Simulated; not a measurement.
# Br4Co, r2SCAN: a self-consistent calculation at fixed positions

Program: an electronic-structure code (development build), plane waves with its own PAW datasets. The cell is a known structure type with other elements put in, at an estimated volume. It was generated, and needn't be a real material.

## Input

Lengths are in Å, energies in eV and positions fractional. Keys for the starting density, mixing and convergence are left out.

```yaml
crystal:
  lattice:
    - [4.161457, 4.369819, 0.0]
    - [4.161457, -4.369819, 0.0]
    - [0.0, 0.0, -3.736862]
  atoms:
    - { symbol: Br, position: [0.1894, 0.8106, 0.5] }
    - { symbol: Br, position: [0.8106, 0.1894, 0.5] }
    - { symbol: Co, position: [0.0, 0.0, 0.0] }
    - { symbol: Br, position: [0.2852, 0.2852, 0.0] }
    - { symbol: Br, position: [0.7148, 0.7148, 0.0] }
kpoints:
  mp_grid: { grid: [3, 3, 5], shift: [0.0, 0.0, 0.0] }
magnetization:
  spin_polarized: false
scf:
  occupations: { method: fermi_dirac }
  lower_state_search: "off"
hamiltonian:
  pseudopotentials: { kind: paw }
  xc: r2scan
basis:
  ecutwfc: 500
```

## Result

- Free energy: -16304.1427 eV per cell, -3260.8285 eV per atom (its zero depends on the PAW datasets)
- Energy extrapolated to zero smearing: -16304.0510 eV per cell
- Valence electrons: 45
- k-points at the start of the run: 12
- Spin: not polarised

Electrons near each atom are the smooth valence density's integral over a sphere (radii in Å: Br 1.40, Co 1.39). The spheres may overlap, only waves up to 11 Å⁻¹ are summed, and the values aren't ionic charges.

| Atom | Electrons |
|---|---|
| Br 1 | 6.02 |
| Br 2 | 6.02 |
| Co 3 | 16.56 |
| Br 4 | 5.98 |
| Br 5 | 5.98 |

Long-wave Fourier components of the smooth valence density, as its integral over the cell times exp(-iG·r), in electrons:

| h k l | d, Å | Re | Im |
|---|---|---|---|
| 0 1 0 | 6.027 | 17.2 | 0.00 |
| 1 0 0 | 6.027 | 17.2 | 0.00 |
| 1 -1 0 | 4.370 | 16.9 | 0.00 |
| 1 1 0 | 4.162 | 14.7 | 0.00 |
| 0 0 1 | 3.737 | 13.6 | 0.00 |
| 0 1 1 | 3.176 | 9.17 | 0.00 |
| 0 1 -1 | 3.176 | 9.17 | 0.00 |
| 1 0 1 | 3.176 | 9.17 | 0.00 |
| 1 0 -1 | 3.176 | 9.17 | 0.00 |
| 0 2 0 | 3.014 | 3.35 | 0.00 |
| 2 0 0 | 3.014 | 3.35 | 0.00 |
| 1 -1 1 | 2.840 | 20.8 | 0.00 |
| 1 -1 -1 | 2.840 | 20.8 | 0.00 |
| 1 1 1 | 2.780 | 2.76 | 0.00 |

This state isn't known to be the ground state.
